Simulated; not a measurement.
# Bi8Se7Te4, PBE: a self-consistent calculation at fixed positions

Program: an electronic-structure code (development build), plane waves with its own PAW datasets. The cell is a crystal's, with a point defect. It was generated, and needn't be a real material.

## Input

Lengths are in Å, energies in eV and positions fractional. Keys for the starting density, mixing and convergence are left out.

```yaml
crystal:
  lattice:
    - [8.427273, 0.000134, -0.003317]
    - [-4.21352, 7.292738, 0.002339]
    - [2.102987, 1.216413, 9.779382]
  atoms:
    - { symbol: Bi, position: [0.109966, 0.303637, 0.186469] }
    - { symbol: Bi, position: [0.052915, 0.761344, 0.20536] }
    - { symbol: Bi, position: [0.569598, 0.276408, 0.213323] }
    - { symbol: Bi, position: [0.653555, 0.814931, 0.194458] }
    - { symbol: Bi, position: [0.395958, 0.228972, 0.77929] }
    - { symbol: Bi, position: [0.361383, 0.696437, 0.785527] }
    - { symbol: Bi, position: [0.907061, 0.17876, 0.814422] }
    - { symbol: Bi, position: [0.965487, 0.720776, 0.831955] }
    - { symbol: Se, position: [0.271299, 0.363135, 0.655575] }
    - { symbol: Se, position: [0.776478, 0.375796, 0.633066] }
    - { symbol: Se, position: [0.836082, 0.925048, 0.66433] }
    - { symbol: Se, position: [0.175396, 0.061607, 0.380314] }
    - { symbol: Se, position: [0.225481, 0.586192, 0.37483] }
    - { symbol: Se, position: [0.703347, 0.107172, 0.376423] }
    - { symbol: Se, position: [0.720777, 0.624753, 0.359767] }
    - { symbol: Te, position: [0.993783, 0.996375, 0.989595] }
    - { symbol: Te, position: [0.988096, 0.521921, 0.989089] }
    - { symbol: Te, position: [0.525333, 0.032634, 0.985517] }
    - { symbol: Te, position: [0.481459, 0.518567, 0.039526] }
kpoints:
  mp_grid: { grid: [3, 3, 2], shift: [0.0, 0.5, 0.0] }
magnetization:
  spin_polarized: false
scf:
  occupations: { method: fermi_dirac, width: 0.0148 }
  lower_state_search: "off"
hamiltonian:
  pseudopotentials: { kind: paw }
  xc: pbe
basis:
  ecutwfc: 420
```

## Result

- Free energy: -165372.6969 eV per cell, -8703.8262 eV per atom (its zero depends on the PAW datasets)
- Energy extrapolated to zero smearing: -165372.6969 eV per cell
- Valence electrons: 296
- k-points at the start of the run: 10
- Spin: not polarised

Electrons near each atom are the smooth valence density's integral over a sphere (radii in Å: Bi 1.40, Se 1.40, Te 1.40). The spheres may overlap, only waves up to 11 Å⁻¹ are summed, and the values aren't ionic charges.

| Atom | Electrons |
|---|---|
| Bi 1 | 12.71 |
| Bi 2 | 12.78 |
| Bi 3 | 12.66 |
| Bi 4 | 12.83 |
| Bi 5 | 12.85 |
| Bi 6 | 12.64 |
| Bi 7 | 12.93 |
| Bi 8 | 13.01 |
| Se 9 | 15.16 |
| Se 10 | 14.77 |
| Se 11 | 14.95 |
| Se 12 | 14.77 |
| Se 13 | 14.76 |
| Se 14 | 14.82 |
| Se 15 | 15.03 |
| Te 16 | 14.35 |
| Te 17 | 14.42 |
| Te 18 | 14.13 |
| Te 19 | 14.20 |

Long-wave Fourier components of the smooth valence density, as its integral over the cell times exp(-iG·r), in electrons:

| h k l | d, Å | Re | Im |
|---|---|---|---|
| 0 0 1 | 9.780 | 25.1 | -7.60 |
| 1 -1 0 | 7.242 | 17.5 | 6.79 |
| 0 1 0 | 7.237 | -4.55 | -10.4 |
| 1 0 0 | 7.082 | 18.2 | 11.6 |
| 1 0 1 | 6.532 | 6.32 | 5.58 |
| 0 1 1 | 6.195 | 18.3 | 11.8 |
| 1 -1 1 | 6.195 | -12.2 | -2.83 |
| 1 -1 -1 | 5.506 | 3.10 | -3.83 |
| 0 1 -1 | 5.502 | -11.0 | 10.3 |
| 1 0 -1 | 5.175 | -0.18 | -13.3 |
| 0 0 2 | 4.890 | -36.1 | 16.2 |
| 1 0 2 | 4.572 | 11.0 | 11.0 |
| 0 1 2 | 4.306 | -14.9 | 19.7 |
| 1 -1 2 | 4.305 | -3.45 | -22.7 |

This state isn't known to be the ground state.
